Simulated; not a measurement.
# Bi4Pb2CuS9, a composed functional: a self-consistent calculation at fixed positions

Program: an electronic-structure code (development build), plane waves with its own PAW datasets. The cell is a known structure type with other elements put in, then strained and with its atoms displaced. It was generated, and needn't be a real material.

## Input

Lengths are in Å, energies in eV and positions fractional. Keys for the starting density, mixing and convergence are left out.

```yaml
crystal:
  lattice:
    - [0.032612, 4.038131, -0.007164]
    - [6.317342, -1.965582, -0.103317]
    - [2.74318, 0.047777, -14.994361]
  atoms:
    - { symbol: Bi, position: [0.782491, 0.472954, 0.863464] }
    - { symbol: Bi, position: [0.254718, 0.514041, 0.124422] }
    - { symbol: Bi, position: [0.333746, 0.707419, 0.565568] }
    - { symbol: Bi, position: [0.613084, 0.293438, 0.450942] }
    - { symbol: Pb, position: [0.011406, 0.097063, 0.676795] }
    - { symbol: Pb, position: [0.925173, 0.89705, 0.297635] }
    - { symbol: Cu, position: [0.022301, 0.006933, 0.013438] }
    - { symbol: S, position: [0.69027, 0.287491, 0.046409] }
    - { symbol: S, position: [0.503369, 0.744318, 0.980005] }
    - { symbol: S, position: [0.114768, 0.254088, 0.842629] }
    - { symbol: S, position: [0.889653, 0.787647, 0.158027] }
    - { symbol: S, position: [0.969407, 0.019184, 0.502125] }
    - { symbol: S, position: [0.743199, 0.348408, 0.601198] }
    - { symbol: S, position: [0.285279, 0.586984, 0.377961] }
    - { symbol: S, position: [0.407358, 0.858309, 0.73892] }
    - { symbol: S, position: [0.584632, 0.208335, 0.282655] }
kpoints:
  mp_grid: { grid: [5, 3, 2], shift: [0.5, 0.0, 0.0] }
magnetization:
  spin_polarized: false
scf:
  occupations: { method: fermi_dirac, width: 0.0166 }
  lower_state_search: "off"
hamiltonian:
  pseudopotentials: { kind: paw }
  xc: { exchange: { rpw86: 0.11, slater: 0.89 }, correlation: pbe }
basis:
  ecutwfc: 420
```

## Result

- Free energy: -85563.0914 eV per cell, -5347.6932 eV per atom (its zero depends on the PAW datasets)
- Energy extrapolated to zero smearing: -85563.0863 eV per cell
- Valence electrons: 161
- k-points at the start of the run: 16
- Spin: not polarised

Electrons near each atom are the smooth valence density's integral over a sphere (radii in Å: Bi 1.40, Pb 1.40, Cu 1.40, S 1.32). The spheres may overlap, only waves up to 11 Å⁻¹ are summed, and the values aren't ionic charges.

| Atom | Electrons |
|---|---|
| Bi 1 | 12.78 |
| Bi 2 | 12.72 |
| Bi 3 | 12.62 |
| Bi 4 | 12.87 |
| Pb 5 | 12.18 |
| Pb 6 | 12.05 |
| Cu 7 | 18.21 |
| S 8 | 5.10 |
| S 9 | 5.20 |
| S 10 | 5.35 |
| S 11 | 5.36 |
| S 12 | 5.29 |
| S 13 | 5.47 |
| S 14 | 5.13 |
| S 15 | 5.18 |
| S 16 | 5.13 |

Long-wave Fourier components of the smooth valence density, as its integral over the cell times exp(-iG·r), in electrons:

| h k l | d, Å | Re | Im |
|---|---|---|---|
| 0 0 1 | 14.946 | 2.83 | -1.62 |
| 0 0 2 | 7.473 | 20.2 | -8.13 |
| 0 1 0 | 6.210 | 7.13 | -4.40 |
| 0 1 1 | 6.181 | 7.52 | 2.64 |
| 0 1 -1 | 5.373 | -8.10 | 3.04 |
| 0 1 2 | 5.317 | 9.15 | -10.3 |
| 0 0 3 | 4.982 | 9.07 | -1.38 |
| 0 1 -2 | 4.373 | -8.53 | 2.39 |
| 0 1 3 | 4.323 | 28.2 | 2.71 |
| 1 0 0 | 3.858 | 19.5 | 3.00 |
| 1 -1 0 | 3.822 | 13.6 | 3.37 |
| 1 0 1 | 3.795 | 17.6 | 1.20 |
| 1 -1 -1 | 3.755 | 20.3 | 8.36 |
| 0 0 4 | 3.736 | 2.06 | -13.3 |

This state isn't known to be the ground state.
